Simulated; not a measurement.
# Bi2Ag2K4, r2SCAN: a self-consistent calculation at fixed positions

Program: an electronic-structure code (development build), plane waves with its own PAW datasets. The cell matches entry 7209319 of the Crystallography Open Database, at 1.042 times its volume per atom.

## Input

Lengths are in Å, energies in eV and positions fractional. Keys for the starting density, mixing and convergence are left out.

```yaml
crystal:
  lattice:
    - [5.353085, 4.247998, 0.0]
    - [5.353085, -4.247998, 0.0]
    - [0.0, 0.0, -6.417619]
  atoms:
    - { symbol: Bi, position: [0.2302, 0.7698, 0.75] }
    - { symbol: Bi, position: [0.7698, 0.2302, 0.25] }
    - { symbol: Ag, position: [0.496, 0.496, 0.0] }
    - { symbol: Ag, position: [0.504, 0.504, 0.5] }
    - { symbol: K, position: [0.678, 0.976, 0.737] }
    - { symbol: K, position: [0.322, 0.024, 0.237] }
    - { symbol: K, position: [0.976, 0.678, 0.263] }
    - { symbol: K, position: [0.024, 0.322, 0.763] }
kpoints:
  mp_grid: { grid: [3, 3, 3], shift: [0.5, 0.5, 0.5] }
magnetization:
  spin_polarized: false
scf:
  occupations: { method: fermi_dirac }
  lower_state_search: "off"
hamiltonian:
  pseudopotentials: { kind: paw }
  xc: r2scan
basis:
  ecutwfc: 500
```

## Result

- Free energy: -46203.3013 eV per cell, -5775.4127 eV per atom (its zero depends on the PAW datasets)
- Energy extrapolated to zero smearing: -46203.3013 eV per cell
- Valence electrons: 104
- k-points at the start of the run: 8
- Spin: not polarised

Electrons near each atom are the smooth valence density's integral over a sphere (radii in Å: Bi 1.40, Ag 1.40, K 1.40). The spheres may overlap, only waves up to 11 Å⁻¹ are summed, and the values aren't ionic charges.

| Atom | Electrons |
|---|---|
| Bi 1 | 12.95 |
| Bi 2 | 12.95 |
| Ag 3 | 18.01 |
| Ag 4 | 18.01 |
| K 5 | 7.82 |
| K 6 | 7.82 |
| K 7 | 7.82 |
| K 8 | 7.82 |

Long-wave Fourier components of the smooth valence density, as its integral over the cell times exp(-iG·r), in electrons:

| h k l | d, Å | Re | Im |
|---|---|---|---|
| 0 1 0 | 6.655 | -23.0 | 0.00 |
| 1 0 0 | 6.655 | -23.0 | 0.00 |
| 1 1 0 | 5.353 | 41.3 | 0.00 |
| 0 1 1 | 4.620 | -12.5 | -1.94 |
| 0 1 -1 | 4.620 | 12.5 | -1.94 |
| 1 0 1 | 4.620 | 12.5 | -1.94 |
| 1 0 -1 | 4.620 | -12.5 | -1.94 |
| 1 -1 0 | 4.248 | 2.03 | 0.00 |
| 1 1 1 | 4.111 | 0.00 | -0.18 |
| 1 1 -1 | 4.111 | 0.00 | -0.18 |
| 1 -1 1 | 3.542 | -17.2 | 0.00 |
| 1 -1 -1 | 3.542 | 17.2 | 0.00 |
| 0 2 0 | 3.328 | 13.8 | 0.00 |
| 2 0 0 | 3.328 | 13.8 | 0.00 |

This state isn't known to be the ground state.
